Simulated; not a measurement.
# Hf3Ba, a composed functional: a self-consistent calculation at fixed positions

Program: an electronic-structure code (development build), plane waves with its own PAW datasets. The cell is a known structure type with other elements put in, then strained and with its atoms displaced. It was generated, and needn't be a real material.

## Input

Lengths are in Å, energies in eV and positions fractional. Keys for the starting density, mixing and convergence are left out.

```yaml
crystal:
  lattice:
    - [4.598825, 0.020229, -0.010292]
    - [0.020229, 4.584853, -0.033329]
    - [-0.010292, -0.033329, 4.79289]
  atoms:
    - { symbol: Hf, position: [0.924443, 0.488386, 0.493823] }
    - { symbol: Hf, position: [0.477686, 0.883763, 0.451916] }
    - { symbol: Hf, position: [0.510701, 0.498303, 0.983529] }
    - { symbol: Ba, position: [0.997459, 0.052552, 0.970279] }
kpoints:
  mp_grid: { grid: [2, 2, 2], shift: [0, 0, 0] }
magnetization:
  spin_polarized: false
scf:
  occupations: { method: fermi_dirac }
hamiltonian:
  pseudopotentials: { kind: paw }
  xc:
    exchange: pbe
    correlation: pbe
    exx: [{ coeff: 0.38, omega: 0.512 }, { coeff: 0.138 }]
basis:
  ecutwfc: 420
```

## Result

The hybrid ran on the mesh above. Its free energy and density were then corrected to a 4×4×4 mesh, by adding the change that a PBE run showed between the two meshes.

- Free energy: -53113.6131 eV per cell, -13278.4033 eV per atom (its zero depends on the PAW datasets)
- Valence electrons: 88
- k-points at the start of the run: 8
- Spin: not polarised

Electrons near each atom are the smooth valence density's integral over a sphere (radii in Å: Hf 1.40, Ba 1.40). The spheres may overlap, only waves up to 11 Å⁻¹ are summed, and the values aren't ionic charges.

| Atom | Electrons |
|---|---|
| Hf 1 | 23.98 |
| Hf 2 | 23.97 |
| Hf 3 | 23.97 |
| Ba 4 | 7.62 |

Long-wave Fourier components of the smooth valence density, as its integral over the cell times exp(-iG·r), in electrons:

| h k l | d, Å | Re | Im |
|---|---|---|---|
| 0 0 1 | 4.793 | -14.7 | -3.90 |
| 1 0 0 | 4.599 | -17.6 | 8.47 |
| 0 1 0 | 4.584 | -21.2 | 10.8 |
| 0 1 -1 | 3.337 | -13.1 | -7.33 |
| 1 0 -1 | 3.325 | -12.7 | -8.33 |
| 1 0 1 | 3.311 | -13.8 | -1.01 |
| 0 1 1 | 3.289 | -5.34 | -16.3 |
| 1 1 0 | 3.261 | -5.32 | -25.7 |
| 1 -1 0 | 3.232 | -9.89 | 2.88 |
| 1 1 -1 | 2.713 | 45.9 | 12.6 |
| 1 -1 1 | 2.689 | 47.9 | 3.99 |
| 1 1 1 | 2.680 | 38.0 | 24.0 |
| 1 -1 -1 | 2.671 | 42.9 | -9.14 |
| 0 0 2 | 2.396 | 42.4 | 13.1 |

This state isn't known to be the ground state.
